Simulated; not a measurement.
# Ag6P2O8, a composed functional: a self-consistent calculation at fixed positions

Program: an electronic-structure code (development build), plane waves with its own PAW datasets. The cell is a slab in vacuum. It was generated, and needn't be a real material.

## Input

Lengths are in Å, energies in eV and positions fractional. Keys for the starting density, mixing and convergence are left out.

```yaml
crystal:
  lattice:
    - [5.86589, 0.0, 0.0]
    - [0.016656, 5.873426, 0.0]
    - [0.0, 0.0, 22.26686191]
  atoms:
    - { symbol: Ag, position: [0.50249, 0.250469, 0.55417813] }
    - { symbol: Ag, position: [0.992322, 0.501888, 0.61826682] }
    - { symbol: Ag, position: [0.501805, 0.747468, 0.54860563] }
    - { symbol: Ag, position: [0.001416, 0.502486, 0.48480236] }
    - { symbol: Ag, position: [0.251186, 0.999363, 0.42112078] }
    - { symbol: Ag, position: [0.749278, 0.996871, 0.42160149] }
    - { symbol: P, position: [0.99975, 0.995567, 0.55102421] }
    - { symbol: P, position: [0.496565, 0.496452, 0.42216933] }
    - { symbol: O, position: [0.149318, 0.149122, 0.59334716] }
    - { symbol: O, position: [0.365255, 0.646424, 0.38225746] }
    - { symbol: O, position: [0.138627, 0.85037, 0.51467186] }
    - { symbol: O, position: [0.347668, 0.343764, 0.46070892] }
    - { symbol: O, position: [0.854246, 0.142549, 0.51429029] }
    - { symbol: O, position: [0.648187, 0.645424, 0.46105669] }
    - { symbol: O, position: [0.856968, 0.84912, 0.59115616] }
    - { symbol: O, position: [0.651355, 0.347075, 0.38173318] }
kpoints:
  mp_grid: { grid: [3, 3, 1], shift: [0.5, 0.0, 0.0] }
magnetization:
  spin_polarized: false
scf:
  occupations: { method: fermi_dirac, width: 0.1118 }
  lower_state_search: "off"
hamiltonian:
  pseudopotentials: { kind: paw }
  xc: { exchange: { rpw86: 0.69, rpbe: 0.31 }, correlation: pbesol }
efield:
  axis: 3
  dipole_correction: true
basis:
  ecutwfc: 420
```

## Result

- Free energy: -51918.5911 eV per cell, -3244.9119 eV per atom (its zero depends on the PAW datasets)
- Energy extrapolated to zero smearing: -51918.5387 eV per cell
- Valence electrons: 172
- k-points at the start of the run: 5
- Spin: not polarised

Electrons near each atom are the smooth valence density's integral over a sphere (radii in Å: Ag 1.40, P 1.39, O 0.95). The spheres may overlap, only waves up to 11 Å⁻¹ are summed, and the values aren't ionic charges.

| Atom | Electrons |
|---|---|
| Ag 1 | 17.90 |
| Ag 2 | 17.82 |
| Ag 3 | 17.94 |
| Ag 4 | 17.95 |
| Ag 5 | 17.89 |
| Ag 6 | 17.89 |
| P 7 | 10.92 |
| P 8 | 10.35 |
| O 9 | 5.81 |
| O 10 | 5.90 |
| O 11 | 6.03 |
| O 12 | 5.92 |
| O 13 | 5.98 |
| O 14 | 5.93 |
| O 15 | 5.91 |
| O 16 | 5.80 |

Long-wave Fourier components of the smooth valence density, as its integral over the cell times exp(-iG·r), in electrons:

| h k l | d, Å | Re | Im |
|---|---|---|---|
| 0 0 1 | 22.267 | -153 | 0.83 |
| 0 0 2 | 11.133 | 103 | -0.77 |
| 0 0 3 | 7.422 | -42.3 | -0.16 |
| 0 1 0 | 5.873 | -0.12 | 0.68 |
| 1 0 0 | 5.866 | 0.01 | 1.36 |
| 0 1 1 | 5.679 | -1.04 | -13.2 |
| 0 1 -1 | 5.679 | -1.85 | 11.5 |
| 1 0 1 | 5.672 | 1.12 | 11.6 |
| 1 0 -1 | 5.672 | 1.96 | -13.8 |
| 0 0 4 | 5.567 | -7.30 | 0.86 |
| 0 1 2 | 5.195 | 3.32 | 20.2 |
| 0 1 -2 | 5.195 | 4.69 | -17.6 |
| 1 0 2 | 5.190 | -3.99 | -15.2 |
| 1 0 -2 | 5.190 | -5.42 | 16.2 |

This state isn't known to be the ground state.
